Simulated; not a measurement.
# Pd3AuPb2Bi2, r2SCAN +U: a self-consistent calculation at fixed positions

Program: an electronic-structure code (development build), plane waves with its own PAW datasets. The cell is a crystal's, with a point defect. It was generated, and needn't be a real material.

## Input

Lengths are in Å, energies in eV and positions fractional. Keys for the starting density, mixing and convergence are left out.

```yaml
crystal:
  lattice:
    - [3.74969, 4.545846, -0.097256]
    - [3.651883, -4.465014, 0.041475]
    - [-1.761794, 0.064957, -5.433892]
  atoms:
    - { symbol: Pd, position: [0.925343, 0.9514, 0.452983] }
    - { symbol: Pd, position: [0.588593, 0.511004, 0.4905] }
    - { symbol: Au, position: [0.188511, 0.679318, 0.098754] }
    - { symbol: Pd, position: [0.622048, 0.142858, 0.130296] }
    - { symbol: Pb, position: [0.132151, 0.119603, 0.000811] }
    - { symbol: Pb, position: [0.624917, 0.589659, 0.995402] }
    - { symbol: Bi, position: [0.51362, 0.038209, 0.592727] }
    - { symbol: Bi, position: [0.07878, 0.48536, 0.572018] }
kpoints:
  mp_grid: { grid: [3, 4, 4], shift: [0.0, 0.0, 0.0] }
magnetization:
  spin_polarized: false
scf:
  occupations: { method: fermi_dirac }
  lower_state_search: "off"
hamiltonian:
  pseudopotentials: { kind: paw }
  xc: r2scan
  hubbard:
    projectors: all-electron-ortho-atomic
    sites: [{ species: Pd, l: d, u: 2.32, j: 1.0 }]
basis:
  ecutwfc: 500
```

## Result

- Free energy: -82784.8547 eV per cell, -10348.1068 eV per atom (its zero depends on the PAW datasets)
- Energy extrapolated to zero smearing: -82784.8039 eV per cell
- Valence electrons: 131
- k-points at the start of the run: 26
- Spin: not polarised

Electrons near each atom are the smooth valence density's integral over a sphere (radii in Å: Pd 1.40, Au 1.40, Pb 1.40, Bi 1.40). The spheres may overlap, only waves up to 11 Å⁻¹ are summed, and the values aren't ionic charges.

| Atom | Electrons |
|---|---|
| Pd 1 | 17.26 |
| Pd 2 | 17.32 |
| Au 3 | 17.87 |
| Pd 4 | 17.32 |
| Pb 5 | 11.99 |
| Pb 6 | 12.03 |
| Bi 7 | 12.80 |
| Bi 8 | 12.76 |

Eigenvalues of the Hubbard occupation matrices (for one spin):

- Pd 1 4d: 0.91 0.93 0.96 0.97 0.97
- Pd 2 4d: 0.91 0.92 0.96 0.97 0.98
- Pd 4 4d: 0.92 0.93 0.96 0.96 0.97

Long-wave Fourier components of the smooth valence density, as its integral over the cell times exp(-iG·r), in electrons:

| h k l | d, Å | Re | Im |
|---|---|---|---|
| 1 0 0 | 5.637 | -6.33 | 6.22 |
| 0 1 0 | 5.475 | 0.53 | 2.59 |
| 0 0 1 | 5.445 | -5.06 | -14.3 |
| 1 -1 0 | 4.503 | -1.86 | -4.26 |
| 0 1 -1 | 4.466 | -0.58 | 4.88 |
| 1 0 -1 | 4.439 | -5.76 | -14.3 |
| 1 0 1 | 3.543 | 0.49 | -13.9 |
| 1 1 0 | 3.528 | 14.8 | 13.8 |
| 1 -1 1 | 3.524 | -14.0 | 2.18 |
| 1 1 -1 | 3.478 | -9.16 | 10.8 |
| 0 1 1 | 3.449 | 3.81 | -5.37 |
| 1 -1 -1 | 3.419 | -10.1 | -6.94 |
| 2 0 0 | 2.819 | 14.6 | -41.1 |
| 2 -1 0 | 2.793 | 13.1 | 27.3 |

This state isn't known to be the ground state.
